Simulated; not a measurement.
# O4Zn2Al2, r2SCAN: a self-consistent calculation at fixed positions

Program: an electronic-structure code (development build), plane waves with its own PAW datasets. The cell is a known structure type with other elements put in, at an estimated volume. It was generated, and needn't be a real material.

## Input

Lengths are in Å, energies in eV and positions fractional. Keys for the starting density, mixing and convergence are left out.

```yaml
crystal:
  lattice:
    - [2.486738, 4.307152, 0.0]
    - [-2.486738, 4.307152, 0.0]
    - [-2.486738, 1.435714, 4.273535]
  atoms:
    - { symbol: O, position: [0.5, 0.5, 0.0] }
    - { symbol: O, position: [0.0, 0.5, 0.0] }
    - { symbol: O, position: [0.5, 0.0, 0.0] }
    - { symbol: O, position: [0.5, 0.0, 0.5] }
    - { symbol: Zn, position: [0.123, 0.754, 0.369] }
    - { symbol: Zn, position: [0.877, 0.246, 0.631] }
    - { symbol: Al, position: [0.381, 0.238, 0.143] }
    - { symbol: Al, position: [0.619, 0.762, 0.857] }
kpoints:
  mp_grid: { grid: [5, 5, 4], shift: [0.0, 0.0, 0.5] }
magnetization:
  spin_polarized: false
scf:
  occupations: { method: fermi_dirac }
  lower_state_search: "off"
hamiltonian:
  pseudopotentials: { kind: paw }
  xc: r2scan
basis:
  ecutwfc: 500
```

## Result

- Free energy: -10004.9086 eV per cell, -1250.6136 eV per atom (its zero depends on the PAW datasets)
- Energy extrapolated to zero smearing: -10004.8576 eV per cell
- Valence electrons: 54
- k-points at the start of the run: 30
- Spin: not polarised

Electrons near each atom are the smooth valence density's integral over a sphere (radii in Å: O 0.95, Zn 1.40, Al 1.40). The spheres may overlap, only waves up to 11 Å⁻¹ are summed, and the values aren't ionic charges.

| Atom | Electrons |
|---|---|
| O 1 | 6.02 |
| O 2 | 6.02 |
| O 3 | 6.02 |
| O 4 | 6.06 |
| Zn 5 | 10.68 |
| Zn 6 | 10.68 |
| Al 7 | 8.12 |
| Al 8 | 8.12 |

Long-wave Fourier components of the smooth valence density, as its integral over the cell times exp(-iG·r), in electrons:

| h k l | d, Å | Re | Im |
|---|---|---|---|
| 0 0 1 | 4.274 | -0.81 | 0.00 |
| 0 1 1 | 4.083 | 1.32 | 0.00 |
| 1 1 0 | 4.083 | 1.32 | 0.00 |
| 1 0 0 | 4.083 | 1.32 | 0.00 |
| 0 1 0 | 3.575 | 0.52 | 0.00 |
| 1 1 1 | 3.575 | 0.52 | 0.00 |
| 1 0 -1 | 3.575 | 0.52 | 0.00 |
| 1 0 1 | 2.571 | -15.8 | 0.00 |
| 1 1 -1 | 2.571 | -15.8 | 0.00 |
| 0 1 2 | 2.571 | -15.8 | 0.00 |
| 1 2 1 | 2.487 | 15.4 | 0.00 |
| 2 1 0 | 2.487 | 15.4 | 0.00 |
| 1 -1 -1 | 2.487 | 15.4 | 0.00 |
| 0 1 -1 | 2.203 | -17.5 | 0.00 |

This state isn't known to be the ground state.
